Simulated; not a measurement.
# CH4, B3LYP: a self-consistent calculation at fixed positions

Program: an electronic-structure code (development build), plane waves with its own PAW datasets. The system is an isolated atom, molecule or cluster in a periodic box.

## Input

Lengths are in Å, energies in eV and positions fractional. Keys for the starting density, mixing and convergence are left out.

```yaml
crystal:
  lattice:
    - [9.789845, 0.0, 0.0]
    - [0.0, 9.633834, 0.0]
    - [0.0, 0.0, 9.800899]
  atoms:
    - { symbol: C, position: [0.506279145, 0.504864632, 0.486083267] }
    - { symbol: H, position: [0.475480203, 0.428960696, 0.421648694] }
    - { symbol: H, position: [0.422124792, 0.571039304, 0.52122276] }
    - { symbol: H, position: [0.556978247, 0.453347967, 0.578351306] }
    - { symbol: H, position: [0.577875208, 0.56387491, 0.433584687] }
kpoints:
  mp_grid: { grid: [1, 1, 1], shift: [0, 0, 0] }
magnetization:
  spin_polarized: false
scf:
  occupations: { method: fixed }
hamiltonian:
  pseudopotentials: { kind: paw }
  xc: b3lyp
basis:
  ecutwfc: 420
```

## Result

- Free energy: -317.5332 eV per cell, -63.5066 eV per atom (its zero depends on the PAW datasets)
- Valence electrons: 8
- k-points at the start of the run: 1
- Spin: not polarised

Electrons near each atom are the smooth valence density's integral over a sphere (radii in Å: C 1.06, H 0.66). The spheres may overlap, only waves up to 11 Å⁻¹ are summed, and the values aren't ionic charges.

| Atom | Electrons |
|---|---|
| C 1 | 4.68 |
| H 2 | 0.98 |
| H 3 | 0.87 |
| H 4 | 0.81 |
| H 5 | 0.95 |

Long-wave Fourier components of the smooth valence density, as its integral over the cell times exp(-iG·r), in electrons:

| h k l | d, Å | Re | Im |
|---|---|---|---|
| 0 0 1 | 9.801 | -7.33 | -0.59 |
| 1 0 0 | 9.790 | -7.35 | 0.34 |
| 0 1 0 | 9.634 | -7.33 | 0.21 |
| 1 0 1 | 6.926 | 6.76 | 0.28 |
| 1 0 -1 | 6.926 | 6.72 | -0.83 |
| 0 1 1 | 6.870 | 6.77 | 0.28 |
| 0 1 -1 | 6.870 | 6.68 | -0.76 |
| 1 1 0 | 6.867 | 6.79 | -0.47 |
| 1 -1 0 | 6.867 | 6.72 | -0.18 |
| 1 1 1 | 5.624 | -6.28 | 0.09 |
| 1 1 -1 | 5.624 | -6.20 | 0.80 |
| 1 -1 1 | 5.624 | -6.14 | -0.54 |
| 1 -1 -1 | 5.624 | -6.16 | 0.73 |
| 0 0 2 | 4.900 | 5.61 | 0.98 |

This state isn't known to be the ground state.
